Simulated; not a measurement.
# As2S2Nd2, r2SCAN +U: a self-consistent calculation at fixed positions

Program: an electronic-structure code (development build), plane waves with its own PAW datasets. The cell is a known structure type with other elements put in, at an estimated volume. It was generated, and needn't be a real material.

## Input

Lengths are in Å, energies in eV and positions fractional. Keys for the starting density, mixing and convergence are left out.

```yaml
crystal:
  lattice:
    - [4.03805036, 0.0, 0.0]
    - [0.0, 4.03805036, 0.0]
    - [0.0, 0.0, 8.50346313]
  atoms:
    - { symbol: As, position: [0.0, 0.0, 0.0], spin: 0.0 }
    - { symbol: As, position: [0.5, 0.5, 0.0], spin: 0.0 }
    - { symbol: S, position: [0.5, 0.0, 0.6334], spin: 0.0 }
    - { symbol: S, position: [0.0, 0.5, 0.3666], spin: 0.0 }
    - { symbol: Nd, position: [0.5, 0.0, 0.2888], spin: 3.0 }
    - { symbol: Nd, position: [0.0, 0.5, 0.7112], spin: -3.0 }
kpoints:
  mp_grid: { grid: [5, 5, 2], shift: [0.5, 0.5, 0.5] }
magnetization:
  spin_polarized: true
scf:
  occupations: { method: fermi_dirac }
hamiltonian:
  pseudopotentials: { kind: paw }
  xc: r2scan
  hubbard:
    projectors: all-electron-ortho-atomic
    sites: [{ species: Nd, l: f, u_eff: 6.25 }]
basis:
  ecutwfc: 500
```

## Result

- Free energy: -26241.0359 eV per cell, -4373.5060 eV per atom (its zero depends on the PAW datasets)
- Energy extrapolated to zero smearing: -26241.0231 eV per cell
- Valence electrons: 70
- k-points at the start of the run: 25 (the crystal's symmetry wasn't imposed)
- Spin: collinear
- Total spin moment of the cell: about 0.0 μB

Electrons near each atom are the smooth valence density's integral over a sphere (radii in Å: As 1.40, S 1.32, Nd 1.40). The spheres may overlap, only waves up to 11 Å⁻¹ are summed, and the values aren't ionic charges. The spin moments are the program's own, from other spheres that don't overlap.

| Atom | Electrons | Spin moment, μB |
|---|---|---|
| As 1 | 13.93 | 0.00 |
| As 2 | 13.93 | 0.00 |
| S 3 | 5.41 | 0.02 |
| S 4 | 5.41 | -0.02 |
| Nd 5 | 11.37 | 3.01 |
| Nd 6 | 11.37 | -3.01 |

Long-wave Fourier components of the smooth valence density, as the integral over the cell of the density times exp(-iG·r), in electrons:

| h k l | d, Å | Re | Im |
|---|---|---|---|
| 0 0 1 | 8.504 | 15.0 | 0.00 |
| 0 0 2 | 4.252 | 7.07 | 0.00 |
| 0 1 1 | 3.648 | 0.00 | -10.2 |
| 0 1 -1 | 3.648 | 0.00 | 10.2 |
| 1 0 1 | 3.648 | 0.00 | 10.2 |
| 1 0 -1 | 3.648 | 0.00 | -10.2 |
| 0 1 2 | 2.928 | 0.00 | 0.73 |
| 0 1 -2 | 2.928 | 0.00 | -0.73 |
| 1 0 2 | 2.928 | 0.00 | -0.73 |
| 1 0 -2 | 2.928 | 0.00 | 0.73 |
| 1 1 0 | 2.855 | 2.48 | 0.00 |
| 1 -1 0 | 2.855 | 2.48 | 0.00 |
| 0 0 3 | 2.834 | 30.8 | 0.00 |
| 1 1 1 | 2.707 | 24.4 | 0.00 |

This state isn't known to be the ground state. An open f shell has many self-consistent states, and a run often ends in a higher one.
